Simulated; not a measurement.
# PdLi2O2Ni2S2Tl, PBEsol: a self-consistent calculation at fixed positions

Program: an electronic-structure code (development build), plane waves with its own PAW datasets. The cell is a stack of two films. It was generated, and needn't be a real material.

## Input

Lengths are in Å, energies in eV and positions fractional. Keys for the starting density, mixing and convergence are left out.

```yaml
crystal:
  lattice:
    - [3.871971, 0.051852, 0.152207]
    - [2.015626, 6.007016, -0.091596]
    - [0.282199, -0.202437, 6.944605]
  atoms:
    - { symbol: Pd, position: [0.007014, 0.149006, 0.048366] }
    - { symbol: Li, position: [0.281471, 0.684908, 0.130574] }
    - { symbol: Li, position: [0.721878, 0.858455, 0.3332] }
    - { symbol: O, position: [0.147654, 0.98429, 0.275674] }
    - { symbol: O, position: [0.853286, 0.512148, 0.18631] }
    - { symbol: Ni, position: [0.046848, 0.933586, 0.550816] }
    - { symbol: Ni, position: [0.423637, 0.030264, 0.82668] }
    - { symbol: S, position: [0.083322, 0.817809, 0.900578] }
    - { symbol: S, position: [0.328078, 0.211523, 0.46933] }
    - { symbol: Tl, position: [0.695126, 0.519632, 0.652077] }
kpoints:
  mp_grid: { grid: [5, 3, 3], shift: [0.5, 0.5, 0.5] }
magnetization:
  spin_polarized: false
scf:
  occupations: { method: fermi_dirac, width: 0.0934 }
  lower_state_search: "off"
hamiltonian:
  pseudopotentials: { kind: paw }
  xc: pbesol
basis:
  ecutwfc: 420
```

## Result

- Free energy: -33104.9122 eV per cell, -3310.4912 eV per atom (its zero depends on the PAW datasets)
- Energy extrapolated to zero smearing: -33104.7927 eV per cell
- Valence electrons: 97
- k-points at the start of the run: 23
- Spin: not polarised

Electrons near each atom are the smooth valence density's integral over a sphere (radii in Å: Pd 1.40, Li 1.40, O 0.95, Ni 1.38, S 1.32, Tl 1.40). The spheres may overlap, only waves up to 11 Å⁻¹ are summed, and the values aren't ionic charges.

| Atom | Electrons |
|---|---|
| Pd 1 | 17.69 |
| Li 2 | 3.56 |
| Li 3 | 3.19 |
| O 4 | 5.62 |
| O 5 | 5.39 |
| Ni 6 | 17.51 |
| Ni 7 | 17.91 |
| S 8 | 5.54 |
| S 9 | 5.08 |
| Tl 10 | 11.19 |

Long-wave Fourier components of the smooth valence density, as its integral over the cell times exp(-iG·r), in electrons:

| h k l | d, Å | Re | Im |
|---|---|---|---|
| 0 0 1 | 6.919 | 1.87 | 11.5 |
| 0 1 0 | 5.972 | 33.8 | -2.94 |
| 0 1 -1 | 4.658 | 6.38 | -19.6 |
| 0 1 1 | 4.395 | 0.50 | -3.64 |
| 1 1 0 | 3.707 | 9.42 | -24.7 |
| 1 0 0 | 3.642 | 17.8 | -8.56 |
| 0 0 2 | 3.460 | 6.14 | -9.56 |
| 1 0 1 | 3.356 | 0.29 | -18.5 |
| 1 1 1 | 3.352 | -9.04 | -16.0 |
| 1 1 -1 | 3.189 | -8.54 | -2.84 |
| 1 0 -1 | 3.104 | -3.47 | 12.5 |
| 0 1 -2 | 3.073 | 9.76 | -19.2 |
| 0 2 0 | 2.986 | 28.1 | -6.30 |
| 0 1 2 | 2.920 | 9.70 | 8.44 |

This state isn't known to be the ground state.
